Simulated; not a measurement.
# B2N3Ce3Ni2, PBE: a self-consistent calculation at fixed positions

Program: an electronic-structure code (development build), plane waves with its own PAW datasets. The cell matches entry 1510978 of the Crystallography Open Database, at 0.996 times its volume per atom.

## Input

Lengths are in Å, energies in eV and positions fractional. Keys for the starting density, mixing and convergence are left out.

```yaml
crystal:
  lattice:
    - [0.0, 3.576866, 0.0]
    - [3.576866, 0.0, 0.0]
    - [1.788433, 1.788433, -10.127813]
  atoms:
    - { symbol: B, position: [0.19767, 0.19767, 0.60466] }
    - { symbol: B, position: [0.80233, 0.80233, 0.39534] }
    - { symbol: "N", position: [0.11431, 0.11431, 0.77138] }
    - { symbol: "N", position: [0.88569, 0.88569, 0.22862] }
    - { symbol: Ce, position: [0.37306, 0.37306, 0.25388] }
    - { symbol: Ce, position: [0.62694, 0.62694, 0.74612] }
    - { symbol: "N", position: [0.5, 0.5, 0.0] }
    - { symbol: Ce, position: [0.0, 0.0, 0.0] }
    - { symbol: Ni, position: [0.25, 0.75, 0.5] }
    - { symbol: Ni, position: [0.75, 0.25, 0.5] }
kpoints:
  mp_grid: { grid: [5, 5, 2], shift: [0.0, 0.0, 0.5] }
magnetization:
  spin_polarized: false
scf:
  occupations: { method: fermi_dirac }
  lower_state_search: "off"
hamiltonian:
  pseudopotentials: { kind: paw }
  xc: pbe
basis:
  ecutwfc: 420
```

## Result

- Free energy: -32880.6820 eV per cell, -3288.0682 eV per atom (its zero depends on the PAW datasets)
- Energy extrapolated to zero smearing: -32880.4888 eV per cell
- Valence electrons: 93
- k-points at the start of the run: 15
- Spin: not polarised

Electrons near each atom are the smooth valence density's integral over a sphere (radii in Å: B 1.15, N 1.02, Ce 1.40, Ni 1.38). The spheres may overlap, only waves up to 11 Å⁻¹ are summed, and the values aren't ionic charges.

| Atom | Electrons |
|---|---|
| B 1 | 3.10 |
| B 2 | 3.10 |
| N 3 | 4.91 |
| N 4 | 4.91 |
| Ce 5 | 9.45 |
| Ce 6 | 9.45 |
| N 7 | 4.77 |
| Ce 8 | 9.51 |
| Ni 9 | 18.27 |
| Ni 10 | 18.27 |

Long-wave Fourier components of the smooth valence density, as its integral over the cell times exp(-iG·r), in electrons:

| h k l | d, Å | Re | Im |
|---|---|---|---|
| 0 0 1 | 10.128 | -22.9 | 0.00 |
| 0 0 2 | 5.064 | 21.2 | 0.00 |
| 0 1 0 | 3.522 | 0.67 | 0.00 |
| 0 1 1 | 3.522 | 0.67 | 0.00 |
| 1 0 0 | 3.522 | 0.67 | 0.00 |
| 1 0 1 | 3.522 | 0.67 | 0.00 |
| 0 0 3 | 3.376 | -20.3 | 0.00 |
| 0 1 2 | 3.161 | 2.36 | 0.00 |
| 0 1 -1 | 3.161 | 2.36 | 0.00 |
| 1 0 2 | 3.161 | 2.36 | 0.00 |
| 1 0 -1 | 3.161 | 2.36 | 0.00 |
| 0 1 3 | 2.681 | 1.98 | 0.00 |
| 0 1 -2 | 2.681 | 1.98 | 0.00 |
| 1 0 3 | 2.681 | 1.98 | 0.00 |

This state isn't known to be the ground state.
